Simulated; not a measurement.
# Na4I4O11, a composed functional: a self-consistent calculation at fixed positions

Program: an electronic-structure code (development build), plane waves with its own PAW datasets. The cell is a crystal's, with a point defect. It was generated, and needn't be a real material.

## Input

Lengths are in Å, energies in eV and positions fractional. Keys for the starting density, mixing and convergence are left out.

```yaml
crystal:
  lattice:
    - [5.804992, 6.556097, 0.007029]
    - [2.90414, -3.279532, 0.06166]
    - [-0.091812, 0.073937, -8.421164]
  atoms:
    - { symbol: Na, position: [0.99304, 0.990523, 0.010601] }
    - { symbol: Na, position: [0.99759, 0.977965, 0.520399] }
    - { symbol: Na, position: [0.48995, 0.995873, 0.001331] }
    - { symbol: Na, position: [0.506174, 0.0252, 0.503839] }
    - { symbol: I, position: [0.272913, 0.445247, 0.272122] }
    - { symbol: I, position: [0.249373, 0.508801, 0.76175] }
    - { symbol: I, position: [0.76388, 0.447569, 0.258681] }
    - { symbol: I, position: [0.710152, 0.484574, 0.723508] }
    - { symbol: O, position: [0.992187, 0.967593, 0.259323] }
    - { symbol: O, position: [0.989487, 0.052749, 0.774683] }
    - { symbol: O, position: [0.483921, 0.013364, 0.251888] }
    - { symbol: O, position: [0.50816, 0.983674, 0.746535] }
    - { symbol: O, position: [0.26022, 0.975937, 0.499513] }
    - { symbol: O, position: [0.75286, 0.992811, 0.984888] }
    - { symbol: O, position: [0.737592, 0.030935, 0.48855] }
    - { symbol: O, position: [0.975912, 0.499733, 0.00738] }
    - { symbol: O, position: [0.006922, 0.488923, 0.514696] }
    - { symbol: O, position: [0.510241, 0.504986, 0.015739] }
    - { symbol: O, position: [0.508474, 0.487219, 0.491915] }
kpoints:
  mp_grid: { grid: [2, 4, 2], shift: [0.5, 0.5, 0.0] }
magnetization:
  spin_polarized: false
scf:
  occupations: { method: fermi_dirac }
  lower_state_search: "off"
hamiltonian:
  pseudopotentials: { kind: paw }
  xc: { exchange: { rpbe: 0.36, b88: 0.64 }, correlation: vwn5 }
total_charge: 2
basis:
  ecutwfc: 420
```

## Result

- Free energy: -42681.1569 eV per cell, -2246.3767 eV per atom (its zero depends on the PAW datasets)
- Energy extrapolated to zero smearing: -42680.6233 eV per cell
- Valence electrons: 168
- k-points at the start of the run: 8
- Spin: not polarised

Electrons near each atom are the smooth valence density's integral over a sphere (radii in Å: Na 1.40, I 1.40, O 0.95). The spheres may overlap, only waves up to 11 Å⁻¹ are summed, and the values aren't ionic charges.

| Atom | Electrons |
|---|---|
| Na 1 | 8.90 |
| Na 2 | 8.70 |
| Na 3 | 8.70 |
| Na 4 | 9.15 |
| I 5 | 14.49 |
| I 6 | 14.57 |
| I 7 | 14.43 |
| I 8 | 14.45 |
| O 9 | 5.27 |
| O 10 | 5.27 |
| O 11 | 5.29 |
| O 12 | 5.31 |
| O 13 | 5.25 |
| O 14 | 5.23 |
| O 15 | 5.30 |
| O 16 | 5.25 |
| O 17 | 5.25 |
| O 18 | 5.27 |
| O 19 | 5.30 |

Long-wave Fourier components of the smooth valence density, as its integral over the cell times exp(-iG·r), in electrons:

| h k l | d, Å | Re | Im |
|---|---|---|---|
| 1 0 0 | 8.692 | -5.42 | 7.39 |
| 0 0 1 | 8.419 | -9.87 | 0.06 |
| 1 0 -1 | 6.062 | 2.58 | 5.33 |
| 1 0 1 | 6.033 | 2.35 | 2.86 |
| 0 1 0 | 4.347 | -3.69 | -9.54 |
| 2 0 0 | 4.346 | 7.88 | 2.51 |
| 0 0 2 | 4.209 | -3.12 | 1.07 |
| 1 -1 0 | 4.091 | -0.51 | 2.74 |
| 0 1 -1 | 3.908 | 4.46 | 3.09 |
| 2 0 -1 | 3.870 | -4.37 | 3.72 |
| 2 0 1 | 3.854 | 20.5 | 5.17 |
| 0 1 1 | 3.819 | -7.03 | 2.49 |
| 1 0 -2 | 3.796 | -3.19 | 6.94 |
| 1 0 2 | 3.781 | 8.33 | 5.97 |

This state isn't known to be the ground state.
